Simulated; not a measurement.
# PtFe3H, PBE: a self-consistent calculation at fixed positions

Program: an electronic-structure code (development build), plane waves with its own PAW datasets. The cell is a known structure type with other elements put in, then strained and with its atoms displaced. It was generated, and needn't be a real material.

## Input

Lengths are in Å, energies in eV and positions fractional. Keys for the starting density, mixing and convergence are left out.

```yaml
crystal:
  lattice:
    - [3.737293, 0.036357, 0.006998]
    - [0.036357, 3.895584, 0.156466]
    - [0.006998, 0.156466, 3.794663]
  atoms:
    - { symbol: Pt, position: [0.009047, 0.000428, 0.998381] }
    - { symbol: Fe, position: [0.988417, 0.496848, 0.512431] }
    - { symbol: Fe, position: [0.521493, 0.981462, 0.490554] }
    - { symbol: Fe, position: [0.480178, 0.502278, 0.007459] }
    - { symbol: H, position: [0.507545, 0.506679, 0.515402] }
kpoints:
  mp_grid: { grid: [5, 5, 5], shift: [0.0, 0.0, 0.0] }
magnetization:
  spin_polarized: false
scf:
  occupations: { method: tetrahedron }
  lower_state_search: "off"
hamiltonian:
  pseudopotentials: { kind: paw }
  xc: pbe
basis:
  ecutwfc: 420
```

## Result

- Free energy: -25979.0614 eV per cell, -5195.8123 eV per atom (its zero depends on the PAW datasets)
- Valence electrons: 67
- k-points at the start of the run: 63
- Spin: not polarised

Electrons near each atom are the smooth valence density's integral over a sphere (radii in Å: Pt 1.40, Fe 1.40, H 0.66). The spheres may overlap, only waves up to 11 Å⁻¹ are summed, and the values aren't ionic charges.

| Atom | Electrons |
|---|---|
| Pt 1 | 17.04 |
| Fe 2 | 15.83 |
| Fe 3 | 15.80 |
| Fe 4 | 15.81 |
| H 5 | 0.69 |

Long-wave Fourier components of the smooth valence density, as its integral over the cell times exp(-iG·r), in electrons:

| h k l | d, Å | Re | Im |
|---|---|---|---|
| 0 1 0 | 3.885 | -0.60 | 1.44 |
| 0 0 1 | 3.785 | -0.53 | -0.16 |
| 1 0 0 | 3.737 | -0.45 | 0.37 |
| 0 1 1 | 2.829 | -0.09 | -1.93 |
| 1 1 0 | 2.719 | -0.45 | -0.26 |
| 1 -1 0 | 2.668 | -0.26 | 3.04 |
| 1 0 1 | 2.663 | -0.52 | -2.12 |
| 1 0 -1 | 2.656 | -0.46 | -6.08 |
| 0 1 -1 | 2.607 | -0.61 | -0.01 |
| 1 1 1 | 2.272 | 35.4 | 0.84 |
| 1 -1 -1 | 2.239 | 34.2 | -0.45 |
| 1 1 -1 | 2.149 | 33.2 | 1.73 |
| 1 -1 1 | 2.127 | 32.9 | -1.36 |
| 0 2 0 | 1.943 | 30.6 | 1.90 |

This state isn't known to be the ground state.
